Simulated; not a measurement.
# Na2As4In2K4, r2SCAN: a self-consistent calculation at fixed positions

Program: an electronic-structure code (development build), plane waves with its own PAW datasets. The cell is a slab in vacuum. It was generated, and needn't be a real material.

## Input

Lengths are in Å, energies in eV and positions fractional. Keys for the starting density, mixing and convergence are left out.

```yaml
crystal:
  lattice:
    - [6.744415, 0.0, 0.0]
    - [-3.341902, 12.602894, 0.0]
    - [0.0, 0.0, 15.18647]
  atoms:
    - { symbol: Na, position: [0.157875, 0.844443, 0.091451] }
    - { symbol: Na, position: [0.64891, 0.825852, 0.100265] }
    - { symbol: As, position: [0.370807, 0.803084, 0.244455] }
    - { symbol: As, position: [0.183348, 0.476708, 0.202146] }
    - { symbol: As, position: [0.792197, 0.644382, 0.098092] }
    - { symbol: As, position: [0.971911, 0.058282, 0.071517] }
    - { symbol: In, position: [0.550718, 0.607283, 0.227743] }
    - { symbol: In, position: [0.029656, 0.647102, 0.223015] }
    - { symbol: K, position: [0.693571, 0.378221, 0.114366] }
    - { symbol: K, position: [0.107505, 0.318401, 0.019088] }
    - { symbol: K, position: [0.537952, 0.073787, 0.190186] }
    - { symbol: K, position: [0.31134, 0.652288, 0.007688] }
kpoints:
  mp_grid: { grid: [3, 2, 1], shift: [0.5, 0.0, 0.0] }
magnetization:
  spin_polarized: false
scf:
  occupations: { method: fermi_dirac, width: 0.0907 }
  lower_state_search: "off"
hamiltonian:
  pseudopotentials: { kind: paw }
  xc: r2scan
basis:
  ecutwfc: 500
```

## Result

- Free energy: -39828.7892 eV per cell, -3319.0658 eV per atom (its zero depends on the PAW datasets)
- Energy extrapolated to zero smearing: -39828.6745 eV per cell
- Valence electrons: 140
- k-points at the start of the run: 4
- Spin: not polarised

Electrons near each atom are the smooth valence density's integral over a sphere (radii in Å: Na 1.40, As 1.40, In 1.40, K 1.40). The spheres may overlap, only waves up to 11 Å⁻¹ are summed, and the values aren't ionic charges.

| Atom | Electrons |
|---|---|
| Na 1 | 8.26 |
| Na 2 | 8.31 |
| As 3 | 13.91 |
| As 4 | 13.95 |
| As 5 | 14.20 |
| As 6 | 13.72 |
| In 7 | 11.43 |
| In 8 | 11.50 |
| K 9 | 7.80 |
| K 10 | 7.81 |
| K 11 | 7.80 |
| K 12 | 7.81 |

Long-wave Fourier components of the smooth valence density, as the integral over the cell of the density times exp(-iG·r), in electrons:

| h k l | d, Å | Re | Im |
|---|---|---|---|
| 0 0 1 | 15.187 | 75.6 | -94.4 |
| 0 1 0 | 12.603 | -20.2 | 40.4 |
| 0 1 1 | 9.698 | 29.6 | 30.6 |
| 0 1 -1 | 9.698 | -38.0 | -4.96 |
| 0 0 2 | 7.593 | -17.6 | -72.2 |
| 1 0 0 | 6.519 | 6.80 | -8.55 |
| 1 -1 0 | 6.511 | -5.83 | 16.5 |
| 0 1 2 | 6.504 | 32.5 | -15.5 |
| 0 1 -2 | 6.504 | 1.22 | -24.2 |
| 0 2 0 | 6.301 | -1.28 | -17.6 |
| 1 0 1 | 5.990 | 8.53 | 7.08 |
| 1 0 -1 | 5.990 | 21.6 | -0.75 |
| 1 -1 1 | 5.984 | 16.2 | 20.0 |
| 1 -1 -1 | 5.984 | 1.96 | -4.05 |

This state isn't known to be the ground state.
